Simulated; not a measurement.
# NiMn3P, r2SCAN: a self-consistent calculation at fixed positions

Program: an electronic-structure code (development build), plane waves with its own PAW datasets. The cell is a known structure type with other elements put in, at an estimated volume. It was generated, and needn't be a real material.

## Input

Lengths are in Å, energies in eV and positions fractional. Keys for the starting density, mixing and convergence are left out.

```yaml
crystal:
  lattice:
    - [4.030733, 0.0, 0.0]
    - [0.0, 4.030733, 0.0]
    - [0.0, 0.0, 4.030733]
  atoms:
    - { symbol: Ni, position: [0.0, 0.0, 0.0] }
    - { symbol: Mn, position: [0.0, 0.5, 0.5] }
    - { symbol: Mn, position: [0.5, 0.0, 0.5] }
    - { symbol: Mn, position: [0.5, 0.5, 0.0] }
    - { symbol: P, position: [0.5, 0.5, 0.5] }
kpoints:
  mp_grid: { grid: [5, 5, 5], shift: [0.5, 0.5, 0.5] }
magnetization:
  spin_polarized: false
scf:
  occupations: { method: fermi_dirac }
  lower_state_search: "off"
hamiltonian:
  pseudopotentials: { kind: paw }
  xc: r2scan
basis:
  ecutwfc: 500
```

## Result

- Free energy: -18311.4071 eV per cell, -3662.2814 eV per atom (its zero depends on the PAW datasets)
- Energy extrapolated to zero smearing: -18311.2712 eV per cell
- Valence electrons: 68
- k-points at the start of the run: 10
- Spin: not polarised

Electrons near each atom are the smooth valence density's integral over a sphere (radii in Å: Ni 1.38, Mn 1.40, P 1.39). The spheres may overlap, only waves up to 11 Å⁻¹ are summed, and the values aren't ionic charges.

| Atom | Electrons |
|---|---|
| Ni 1 | 17.20 |
| Mn 2 | 15.08 |
| Mn 3 | 15.08 |
| Mn 4 | 15.08 |
| P 5 | 7.17 |

Long-wave Fourier components of the smooth valence density, as its integral over the cell times exp(-iG·r), in electrons:

| h k l | d, Å | Re | Im |
|---|---|---|---|
| 0 0 1 | 4.031 | 0.29 | 0.00 |
| 0 1 0 | 4.031 | 0.29 | 0.00 |
| 1 0 0 | 4.031 | 0.29 | 0.00 |
| 0 1 1 | 2.850 | 4.85 | 0.00 |
| 0 1 -1 | 2.850 | 4.85 | 0.00 |
| 1 0 1 | 2.850 | 4.85 | 0.00 |
| 1 0 -1 | 2.850 | 4.85 | 0.00 |
| 1 1 0 | 2.850 | 4.85 | 0.00 |
| 1 -1 0 | 2.850 | 4.85 | 0.00 |
| 1 1 1 | 2.327 | 36.6 | 0.00 |
| 1 1 -1 | 2.327 | 36.6 | 0.00 |
| 1 -1 1 | 2.327 | 36.6 | 0.00 |
| 1 -1 -1 | 2.327 | 36.6 | 0.00 |
| 0 0 2 | 2.015 | 33.5 | 0.00 |

This state isn't known to be the ground state.
